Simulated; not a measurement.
# N4P2Tl2, PBE: a self-consistent calculation at fixed positions

Program: an electronic-structure code (development build), plane waves with its own PAW datasets. The cell is a known structure type with other elements put in, at an estimated volume. It was generated, and needn't be a real material.

## Input

Lengths are in Å, energies in eV and positions fractional. Keys for the starting density, mixing and convergence are left out.

```yaml
crystal:
  lattice:
    - [0.0, 5.040574, 0.0]
    - [5.040574, 0.0, 0.0]
    - [2.520287, 2.520287, -3.921181]
  atoms:
    - { symbol: "N", position: [0.375, 0.2949, 0.75] }
    - { symbol: "N", position: [0.7051, 0.125, 0.25] }
    - { symbol: "N", position: [0.875, 0.9551, 0.75] }
    - { symbol: "N", position: [0.0449, 0.625, 0.25] }
    - { symbol: P, position: [0.0, 0.0, 0.0] }
    - { symbol: P, position: [0.75, 0.25, 0.5] }
    - { symbol: Tl, position: [0.5, 0.5, 0.0] }
    - { symbol: Tl, position: [0.25, 0.75, 0.5] }
kpoints:
  mp_grid: { grid: [4, 4, 5], shift: [0.0, 0.0, 0.0] }
magnetization:
  spin_polarized: false
scf:
  occupations: { method: fermi_dirac }
  lower_state_search: "off"
hamiltonian:
  pseudopotentials: { kind: paw }
  xc: pbe
basis:
  ecutwfc: 420
```

## Result

- Free energy: -25929.3973 eV per cell, -3241.1747 eV per atom (its zero depends on the PAW datasets)
- Energy extrapolated to zero smearing: -25929.3720 eV per cell
- Valence electrons: 56
- k-points at the start of the run: 27
- Spin: not polarised

Electrons near each atom are the smooth valence density's integral over a sphere (radii in Å: N 1.02, P 1.39, Tl 1.40). The spheres may overlap, only waves up to 11 Å⁻¹ are summed, and the values aren't ionic charges.

| Atom | Electrons |
|---|---|
| N 1 | 5.01 |
| N 2 | 5.01 |
| N 3 | 5.01 |
| N 4 | 5.01 |
| P 5 | 5.90 |
| P 6 | 5.90 |
| Tl 7 | 11.56 |
| Tl 8 | 11.56 |

Long-wave Fourier components of the smooth valence density, as its integral over the cell times exp(-iG·r), in electrons:

| h k l | d, Å | Re | Im |
|---|---|---|---|
| 0 1 0 | 4.240 | -3.67 | 3.67 |
| 0 1 1 | 4.240 | -3.67 | -3.67 |
| 1 0 0 | 4.240 | -3.67 | -3.67 |
| 1 0 1 | 4.240 | -3.67 | 3.67 |
| 1 1 0 | 2.638 | 14.2 | 10.6 |
| 1 -1 1 | 2.638 | 14.2 | 10.6 |
| 1 -1 -1 | 2.638 | 14.2 | -10.6 |
| 1 1 2 | 2.638 | 14.2 | -10.6 |
| 0 2 1 | 2.520 | 4.34 | 0.00 |
| 2 0 1 | 2.520 | 4.34 | 0.00 |
| 0 1 -1 | 2.321 | -6.07 | -6.07 |
| 1 0 -1 | 2.321 | -6.07 | 6.07 |
| 0 1 2 | 2.321 | -6.07 | 6.07 |
| 1 0 2 | 2.321 | -6.07 | -6.07 |

This state isn't known to be the ground state.
